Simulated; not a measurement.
# O4CaSbLi2, PBE with spin-orbit coupling: a self-consistent calculation at fixed positions

Program: an electronic-structure code (development build), plane waves with its own PAW datasets. The cell is a known structure type with other elements put in, at an estimated volume. It was generated, and needn't be a real material.

## Input

Lengths are in Å, energies in eV and positions fractional. Keys for the starting density, mixing and convergence are left out.

```yaml
crystal:
  lattice:
    - [-2.666961, 2.666961, 3.421243]
    - [2.666961, -2.666961, 3.421243]
    - [2.666961, 2.666961, -3.421243]
  atoms:
    - { symbol: O, position: [0.348, 0.348, 0.398] }
    - { symbol: O, position: [0.652, 0.05, 0.0] }
    - { symbol: O, position: [0.95, 0.95, 0.602] }
    - { symbol: O, position: [0.05, 0.652, 0.0] }
    - { symbol: Ca, position: [0.5, 0.5, 0.0] }
    - { symbol: Sb, position: [0.0, 0.0, 0.0] }
    - { symbol: Li, position: [0.75, 0.25, 0.5] }
    - { symbol: Li, position: [0.25, 0.75, 0.5] }
kpoints:
  mp_grid: { grid: [4, 4, 5], shift: [0.0, 0.0, 0.5] }
magnetization:
  noncollinear: true
  spin_orbit: true
scf:
  occupations: { method: fermi_dirac }
hamiltonian:
  pseudopotentials: { kind: paw_fr }
  xc: pbe
basis:
  ecutwfc: 420
```

## Result

- Free energy: -10986.3196 eV per cell, -1373.2899 eV per atom (its zero depends on the PAW datasets)
- Energy extrapolated to zero smearing: -10986.2865 eV per cell
- Valence electrons: 55
- k-points at the start of the run: 27
- Spin: spinor wavefunctions, with every site's spin moment under 0.01 μB

Electrons near each atom are the smooth valence density's integral over a sphere (radii in Å: O 0.95, Ca 1.40, Sb 1.40, Li 1.40). The spheres may overlap, only waves up to 11 Å⁻¹ are summed, and the values aren't ionic charges.

| Atom | Electrons |
|---|---|
| O 1 | 5.80 |
| O 2 | 5.80 |
| O 3 | 5.80 |
| O 4 | 5.80 |
| Ca 5 | 8.42 |
| Sb 6 | 14.86 |
| Li 7 | 3.33 |
| Li 8 | 3.33 |

Long-wave Fourier components of the smooth valence density, as its integral over the cell times exp(-iG·r), in electrons:

| h k l | d, Å | Re | Im |
|---|---|---|---|
| 0 1 0 | 4.207 | 7.82 | 0.00 |
| 0 1 -1 | 4.207 | 7.82 | 0.00 |
| 1 0 0 | 4.207 | 7.82 | 0.00 |
| 1 0 -1 | 4.207 | 7.82 | 0.00 |
| 0 0 1 | 3.772 | 14.7 | 0.00 |
| 1 -1 0 | 3.772 | 14.7 | 0.00 |
| 1 1 -1 | 3.421 | 5.94 | 0.00 |
| 1 -1 1 | 2.667 | 3.11 | 0.00 |
| 1 -1 -1 | 2.667 | 3.11 | 0.00 |
| 0 2 -1 | 2.534 | 15.4 | -13.8 |
| 1 1 0 | 2.534 | 15.4 | 13.8 |
| 1 1 -2 | 2.534 | 15.4 | 13.8 |
| 2 0 -1 | 2.534 | 15.4 | -13.8 |
| 0 1 1 | 2.252 | 0.42 | 6.49 |

This state isn't known to be the ground state.
